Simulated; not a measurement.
# Pd8Se8S7, a composed functional: a self-consistent calculation at fixed positions

Program: an electronic-structure code (development build), plane waves with its own PAW datasets. The cell is a crystal's, with a point defect. It was generated, and needn't be a real material.

## Input

Lengths are in Å, energies in eV and positions fractional. Keys for the starting density, mixing and convergence are left out.

```yaml
crystal:
  lattice:
    - [5.867123, -0.347044, -6.094922]
    - [-0.113352, 6.346083, 0.233692]
    - [5.989594, 0.12034, 6.217393]
  atoms:
    - { symbol: Pd, position: [0.001599, 0.996987, 0.997321] }
    - { symbol: Pd, position: [0.490897, 0.996449, 0.486943] }
    - { symbol: Pd, position: [0.000797, 0.999858, 0.503962] }
    - { symbol: Pd, position: [0.500228, 0.00802, 0.002994] }
    - { symbol: Pd, position: [0.245292, 0.513424, 0.252628] }
    - { symbol: Pd, position: [0.74139, 0.50532, 0.749018] }
    - { symbol: Pd, position: [0.252873, 0.500287, 0.754991] }
    - { symbol: Pd, position: [0.746588, 0.496668, 0.255386] }
    - { symbol: Se, position: [0.995899, 0.617717, 0.616576] }
    - { symbol: Se, position: [0.493463, 0.613541, 0.114589] }
    - { symbol: Se, position: [0.384429, 0.388375, 0.504454] }
    - { symbol: Se, position: [0.886482, 0.384053, 0.003422] }
    - { symbol: Se, position: [0.361212, 0.876061, 0.74531] }
    - { symbol: Se, position: [0.853285, 0.873686, 0.248265] }
    - { symbol: Se, position: [0.24704, 0.114477, 0.129962] }
    - { symbol: Se, position: [0.746699, 0.114426, 0.636059] }
    - { symbol: S, position: [0.999073, 0.378132, 0.388781] }
    - { symbol: S, position: [0.111981, 0.624196, 0.997756] }
    - { symbol: S, position: [0.613169, 0.617303, 0.501497] }
    - { symbol: S, position: [0.128435, 0.116559, 0.749125] }
    - { symbol: S, position: [0.634838, 0.120272, 0.241434] }
    - { symbol: S, position: [0.247198, 0.8889, 0.35818] }
    - { symbol: S, position: [0.74854, 0.873523, 0.868563] }
kpoints:
  mp_grid: { grid: [2, 3, 2], shift: [0.0, 0.5, 0.0] }
magnetization:
  spin_polarized: false
scf:
  occupations: { method: fermi_dirac, width: 0.0372 }
  lower_state_search: "off"
hamiltonian:
  pseudopotentials: { kind: paw }
  xc:
    exchange: { pbe: { weight: 1.0, kappa: 1.204, mu: 0.1534 } }
    correlation: pbe
basis:
  ecutwfc: 420
```

## Result

- Free energy: -105119.0768 eV per cell, -4570.3946 eV per atom (its zero depends on the PAW datasets)
- Energy extrapolated to zero smearing: -105119.0409 eV per cell
- Valence electrons: 314
- k-points at the start of the run: 8
- Spin: not polarised

Electrons near each atom are the smooth valence density's integral over a sphere (radii in Å: Pd 1.40, Se 1.40, S 1.32). The spheres may overlap, only waves up to 11 Å⁻¹ are summed, and the values aren't ionic charges.

| Atom | Electrons |
|---|---|
| Pd 1 | 17.35 |
| Pd 2 | 17.30 |
| Pd 3 | 17.27 |
| Pd 4 | 17.21 |
| Pd 5 | 17.28 |
| Pd 6 | 17.22 |
| Pd 7 | 17.22 |
| Pd 8 | 17.30 |
| Se 9 | 14.89 |
| Se 10 | 14.88 |
| Se 11 | 14.92 |
| Se 12 | 14.89 |
| Se 13 | 14.88 |
| Se 14 | 14.90 |
| Se 15 | 14.96 |
| Se 16 | 14.86 |
| S 17 | 5.16 |
| S 18 | 5.19 |
| S 19 | 5.21 |
| S 20 | 5.18 |
| S 21 | 5.21 |
| S 22 | 5.24 |
| S 23 | 5.16 |

Long-wave Fourier components of the smooth valence density, as the integral over the cell of the density times exp(-iG·r), in electrons:

| h k l | d, Å | Re | Im |
|---|---|---|---|
| 0 0 1 | 8.625 | -3.65 | -3.95 |
| 1 0 0 | 8.435 | 3.98 | -0.92 |
| 0 1 0 | 6.329 | 2.49 | 6.55 |
| 1 0 -1 | 6.142 | 3.37 | -5.02 |
| 1 0 1 | 5.924 | 4.76 | 4.16 |
| 1 -1 0 | 5.266 | -2.96 | 1.75 |
| 0 1 1 | 5.165 | 1.58 | 2.22 |
| 0 1 -1 | 5.043 | 4.70 | -0.12 |
| 1 1 0 | 4.881 | -1.11 | -3.35 |
| 1 -1 -1 | 4.584 | -0.42 | 34.2 |
| 1 -1 1 | 4.410 | -3.74 | -29.7 |
| 0 0 2 | 4.312 | -0.19 | -38.9 |
| 1 1 -1 | 4.251 | -3.07 | -35.0 |
| 1 1 1 | 4.245 | -1.03 | -32.9 |

This state isn't known to be the ground state.
